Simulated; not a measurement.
# ZnPtC6N6, PBE: a self-consistent calculation at fixed positions

Program: an electronic-structure code (development build), plane waves with its own PAW datasets. The cell is strained, with displaced atoms. It was generated, and needn't be a real material.

## Input

Lengths are in Å, energies in eV and positions fractional. Keys for the starting density, mixing and convergence are left out.

```yaml
crystal:
  lattice:
    - [0.01438758, 5.29289035, 5.31572794]
    - [5.23303588, -0.00100894, 5.33112446]
    - [5.35745913, 5.43271011, -0.12543218]
  atoms:
    - { symbol: Zn, position: [0.49472644, 0.51165481, 0.50161408] }
    - { symbol: Pt, position: [0.00644567, 0.99734729, 0.99540973] }
    - { symbol: C, position: [0.1945686, 0.19344481, 0.81620765] }
    - { symbol: C, position: [0.80246046, 0.80918098, 0.20088498] }
    - { symbol: C, position: [0.80068192, 0.19611396, 0.19302201] }
    - { symbol: C, position: [0.20049436, 0.80377792, 0.80867978] }
    - { symbol: C, position: [0.19662437, 0.80433445, 0.1904284] }
    - { symbol: C, position: [0.80715954, 0.19698104, 0.79593534] }
    - { symbol: "N", position: [0.29784106, 0.2953745, 0.70450924] }
    - { symbol: "N", position: [0.70788163, 0.70173642, 0.29073056] }
    - { symbol: "N", position: [0.70980807, 0.28947885, 0.29655291] }
    - { symbol: "N", position: [0.29225907, 0.70819816, 0.71278908] }
    - { symbol: "N", position: [0.29709552, 0.70004518, 0.2906449] }
    - { symbol: "N", position: [0.69544938, 0.30179963, 0.70247954] }
kpoints:
  mp_grid: { grid: [3, 3, 3], shift: [0.5, 0.0, 0.5] }
magnetization:
  spin_polarized: false
scf:
  occupations: { method: methfessel_paxton, width: 0.0156 }
  lower_state_search: "off"
hamiltonian:
  pseudopotentials: { kind: paw }
  xc: pbe
basis:
  ecutwfc: 420
```

## Result

- Free energy: -19643.0893 eV per cell, -1403.0778 eV per atom (its zero depends on the PAW datasets)
- Energy extrapolated to zero smearing: -19643.0893 eV per cell
- Valence electrons: 84
- k-points at the start of the run: 14
- Spin: not polarised

Electrons near each atom are the smooth valence density's integral over a sphere (radii in Å: Zn 1.40, Pt 1.40, C 1.06, N 1.02). The spheres may overlap, only waves up to 11 Å⁻¹ are summed, and the values aren't ionic charges.

| Atom | Electrons |
|---|---|
| Zn 1 | 11.20 |
| Pt 2 | 17.45 |
| C 3 | 4.83 |
| C 4 | 4.89 |
| C 5 | 5.11 |
| C 6 | 5.31 |
| C 7 | 4.97 |
| C 8 | 4.83 |
| N 9 | 5.44 |
| N 10 | 5.50 |
| N 11 | 5.62 |
| N 12 | 5.73 |
| N 13 | 5.53 |
| N 14 | 5.47 |

Long-wave Fourier components of the smooth valence density, as its integral over the cell times exp(-iG·r), in electrons:

| h k l | d, Å | Re | Im |
|---|---|---|---|
| 0 0 1 | 6.322 | 4.72 | 0.49 |
| 1 1 1 | 6.129 | 4.46 | 0.47 |
| 0 1 0 | 6.128 | 4.05 | 0.95 |
| 1 0 0 | 6.106 | 3.84 | -0.99 |
| 1 1 0 | 5.384 | 43.9 | -0.66 |
| 1 0 1 | 5.361 | 43.9 | -1.12 |
| 0 1 1 | 5.286 | 43.3 | 0.24 |
| 0 1 -1 | 3.849 | 14.1 | -0.18 |
| 1 1 2 | 3.813 | 13.6 | -0.78 |
| 1 0 -1 | 3.810 | 13.4 | -0.98 |
| 2 1 1 | 3.751 | 13.9 | -1.17 |
| 1 2 1 | 3.735 | 13.6 | -0.15 |
| 1 -1 0 | 3.716 | 13.4 | 0.09 |
| 1 1 -1 | 3.289 | 3.28 | -0.85 |

This state isn't known to be the ground state.
